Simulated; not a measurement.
# S8Lu4Cd2, PBE: a self-consistent calculation at fixed positions

Program: an electronic-structure code (development build), plane waves with its own PAW datasets. The cell is strained, with displaced atoms. It was generated, and needn't be a real material.

## Input

Lengths are in Å, energies in eV and positions fractional. Keys for the starting density, mixing and convergence are left out.

```yaml
crystal:
  lattice:
    - [-0.011957, 5.491999, 5.424786]
    - [5.255079, 0.083265, 5.329564]
    - [5.38642, 5.528117, -0.048075]
  atoms:
    - { symbol: S, position: [0.361139, 0.41008, 0.360719] }
    - { symbol: S, position: [0.367378, 0.846695, 0.87429] }
    - { symbol: S, position: [0.379133, 0.413585, 0.881457] }
    - { symbol: S, position: [0.870444, 0.370381, 0.873036] }
    - { symbol: S, position: [0.83826, 0.383612, 0.363101] }
    - { symbol: S, position: [0.875327, 0.911211, 0.880971] }
    - { symbol: S, position: [0.377936, 0.919211, 0.339974] }
    - { symbol: S, position: [0.920836, 0.892163, 0.327253] }
    - { symbol: Lu, position: [0.601587, 0.601009, 0.654169] }
    - { symbol: Lu, position: [0.109032, 0.613632, 0.612005] }
    - { symbol: Lu, position: [0.612066, 0.624133, 0.1745] }
    - { symbol: Lu, position: [0.653956, 0.066481, 0.630652] }
    - { symbol: Cd, position: [0.024074, 0.993821, 0.016083] }
    - { symbol: Cd, position: [0.228374, 0.292872, 0.22947] }
kpoints:
  mp_grid: { grid: [3, 3, 3], shift: [0.5, 0.0, 0.5] }
magnetization:
  spin_polarized: false
scf:
  occupations: { method: fermi_dirac }
  lower_state_search: "off"
hamiltonian:
  pseudopotentials: { kind: paw }
  xc: pbe
basis:
  ecutwfc: 420
```

## Result

- Free energy: -82669.5695 eV per cell, -5904.9693 eV per atom (its zero depends on the PAW datasets)
- Energy extrapolated to zero smearing: -82669.5692 eV per cell
- Valence electrons: 188
- k-points at the start of the run: 14
- Spin: not polarised

Electrons near each atom are the smooth valence density's integral over a sphere (radii in Å: S 1.32, Lu 1.40, Cd 1.40). The spheres may overlap, only waves up to 11 Å⁻¹ are summed, and the values aren't ionic charges.

| Atom | Electrons |
|---|---|
| S 1 | 5.56 |
| S 2 | 5.64 |
| S 3 | 5.69 |
| S 4 | 5.50 |
| S 5 | 5.61 |
| S 6 | 5.42 |
| S 7 | 5.49 |
| S 8 | 5.95 |
| Lu 9 | 23.16 |
| Lu 10 | 22.90 |
| Lu 11 | 23.12 |
| Lu 12 | 22.79 |
| Cd 13 | 19.69 |
| Cd 14 | 19.15 |

Long-wave Fourier components of the smooth valence density, as its integral over the cell times exp(-iG·r), in electrons:

| h k l | d, Å | Re | Im |
|---|---|---|---|
| 0 0 1 | 6.317 | -11.7 | 7.42 |
| 1 0 0 | 6.260 | -10.1 | 11.0 |
| 1 1 1 | 6.239 | -9.81 | -15.8 |
| 0 1 0 | 6.113 | -17.4 | 18.1 |
| 1 0 1 | 5.467 | -4.80 | -9.07 |
| 1 1 0 | 5.400 | 6.24 | 0.28 |
| 0 1 1 | 5.324 | 2.59 | -0.62 |
| 2 1 1 | 3.859 | 31.3 | -23.3 |
| 1 1 2 | 3.858 | 31.3 | 21.5 |
| 1 0 -1 | 3.843 | 31.3 | -4.38 |
| 0 1 -1 | 3.824 | 31.1 | -8.99 |
| 1 -1 0 | 3.773 | 31.6 | 14.6 |
| 1 2 1 | 3.741 | 31.0 | -16.2 |
| 1 0 2 | 3.306 | 47.2 | 15.6 |

This state isn't known to be the ground state.
